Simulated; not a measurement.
# As2, PBE with spin-orbit coupling: a self-consistent calculation at fixed positions

Program: an electronic-structure code (development build), plane waves with its own PAW datasets. The cell is a known structure type with other elements put in, then strained and with its atoms displaced. It was generated, and needn't be a real material.

## Input

Lengths are in Å, energies in eV and positions fractional. Keys for the starting density, mixing and convergence are left out.

```yaml
crystal:
  lattice:
    - [3.302563, 0.00639, -0.018193]
    - [-1.645747, 2.851658, 0.043742]
    - [-0.028772, 0.063267, 5.362491]
  atoms:
    - { symbol: As, position: [0.292291, 0.615341, 0.231904] }
    - { symbol: As, position: [0.616182, 0.316084, 0.743627] }
kpoints:
  mp_grid: { grid: [6, 6, 4], shift: [0.5, 0.0, 0.5] }
magnetization:
  noncollinear: true
  spin_orbit: true
scf:
  occupations: { method: fermi_dirac }
hamiltonian:
  pseudopotentials: { kind: paw_fr }
  xc: pbe
basis:
  ecutwfc: 420
```

## Result

- Free energy: -9710.9459 eV per cell, -4855.4730 eV per atom (its zero depends on the PAW datasets)
- Energy extrapolated to zero smearing: -9710.9178 eV per cell
- Valence electrons: 30
- k-points at the start of the run: 72
- Spin: spinor wavefunctions, with every site's spin moment under 0.01 μB

Electrons near each atom are the smooth valence density's integral over a sphere (radii in Å: As 1.40). The spheres may overlap, only waves up to 11 Å⁻¹ are summed, and the values aren't ionic charges.

| Atom | Electrons |
|---|---|
| As 1 | 13.50 |
| As 2 | 13.49 |

Long-wave Fourier components of the smooth valence density, as its integral over the cell times exp(-iG·r), in electrons:

| h k l | d, Å | Re | Im |
|---|---|---|---|
| 0 0 1 | 5.361 | 0.95 | 0.07 |
| 1 0 0 | 2.864 | -9.68 | -2.87 |
| 0 1 0 | 2.854 | -11.0 | -2.42 |
| 1 -1 0 | 2.853 | -7.20 | -0.52 |
| 0 0 2 | 2.680 | -18.1 | -2.80 |
| 0 1 1 | 2.545 | 13.2 | 3.99 |
| 1 -1 -1 | 2.542 | -16.6 | 0.08 |
| 1 0 1 | 2.529 | -14.3 | -5.44 |
| 1 0 -1 | 2.523 | 14.2 | 3.04 |
| 1 -1 1 | 2.497 | 15.6 | 2.35 |
| 0 1 -1 | 2.495 | -14.2 | -1.99 |
| 0 1 2 | 1.978 | 8.51 | 3.29 |
| 1 -1 -2 | 1.975 | 4.35 | -0.36 |
| 1 0 2 | 1.959 | 5.84 | 2.76 |

This state isn't known to be the ground state.
